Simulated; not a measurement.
# Sb2Sr3O8, r2SCAN: a self-consistent calculation at fixed positions

Program: an electronic-structure code (development build), plane waves with its own PAW datasets. The cell is a known structure type with other elements put in, at an estimated volume. It was generated, and needn't be a real material.

## Input

Lengths are in Å, energies in eV and positions fractional. Keys for the starting density, mixing and convergence are left out.

```yaml
crystal:
  lattice:
    - [2.066498, -5.199492, 0.0]
    - [2.066498, -2.189083, -4.716206]
    - [7.574429, 0.0, 0.0]
  atoms:
    - { symbol: Sb, position: [0.588, 0.588, 0.236] }
    - { symbol: Sb, position: [0.412, 0.412, 0.764] }
    - { symbol: Sr, position: [0.0, 0.0, 0.0] }
    - { symbol: O, position: [0.721, 0.247, 0.311] }
    - { symbol: O, position: [0.721, 0.721, 0.311] }
    - { symbol: O, position: [0.247, 0.721, 0.311] }
    - { symbol: O, position: [0.279, 0.753, 0.689] }
    - { symbol: O, position: [0.753, 0.279, 0.689] }
    - { symbol: O, position: [0.279, 0.279, 0.689] }
    - { symbol: O, position: [0.667, 0.667, 0.999] }
    - { symbol: O, position: [0.333, 0.333, 0.001] }
    - { symbol: Sr, position: [0.792, 0.792, 0.624] }
    - { symbol: Sr, position: [0.208, 0.208, 0.376] }
kpoints:
  mp_grid: { grid: [4, 4, 3], shift: [0.5, 0.5, 0.5] }
magnetization:
  spin_polarized: false
scf:
  occupations: { method: fermi_dirac }
  lower_state_search: "off"
hamiltonian:
  pseudopotentials: { kind: paw }
  xc: r2scan
basis:
  ecutwfc: 500
```

## Result

- Free energy: -28207.1863 eV per cell, -2169.7836 eV per atom (its zero depends on the PAW datasets)
- Energy extrapolated to zero smearing: -28207.1863 eV per cell
- Valence electrons: 108
- k-points at the start of the run: 16
- Spin: not polarised

Electrons near each atom are the smooth valence density's integral over a sphere (radii in Å: Sb 1.40, Sr 1.40, O 0.95). The spheres may overlap, only waves up to 11 Å⁻¹ are summed, and the values aren't ionic charges.

| Atom | Electrons |
|---|---|
| Sb 1 | 17.56 |
| Sb 2 | 17.56 |
| Sr 3 | 7.94 |
| O 4 | 6.06 |
| O 5 | 6.06 |
| O 6 | 6.06 |
| O 7 | 6.06 |
| O 8 | 6.06 |
| O 9 | 6.06 |
| O 10 | 6.02 |
| O 11 | 6.02 |
| Sr 12 | 7.98 |
| Sr 13 | 7.98 |

Long-wave Fourier components of the smooth valence density, as its integral over the cell times exp(-iG·r), in electrons:

| h k l | d, Å | Re | Im |
|---|---|---|---|
| 0 0 1 | 6.851 | -2.62 | 0.00 |
| 1 0 0 | 4.716 | -18.3 | 0.00 |
| 1 1 1 | 4.716 | -18.3 | 0.00 |
| 0 1 0 | 4.716 | -18.3 | 0.00 |
| 1 0 1 | 4.383 | 10.8 | 0.00 |
| 0 1 1 | 4.383 | 10.8 | 0.00 |
| 1 1 0 | 4.383 | 10.8 | 0.00 |
| 0 1 -1 | 3.525 | -13.6 | 0.00 |
| 1 1 2 | 3.525 | -13.6 | 0.00 |
| 1 0 -1 | 3.525 | -13.6 | 0.00 |
| 0 0 2 | 3.425 | -25.0 | 0.00 |
| 0 1 2 | 3.135 | 22.1 | 0.00 |
| 1 0 2 | 3.135 | 22.1 | 0.00 |
| 1 1 -1 | 3.135 | 22.1 | 0.00 |

This state isn't known to be the ground state.
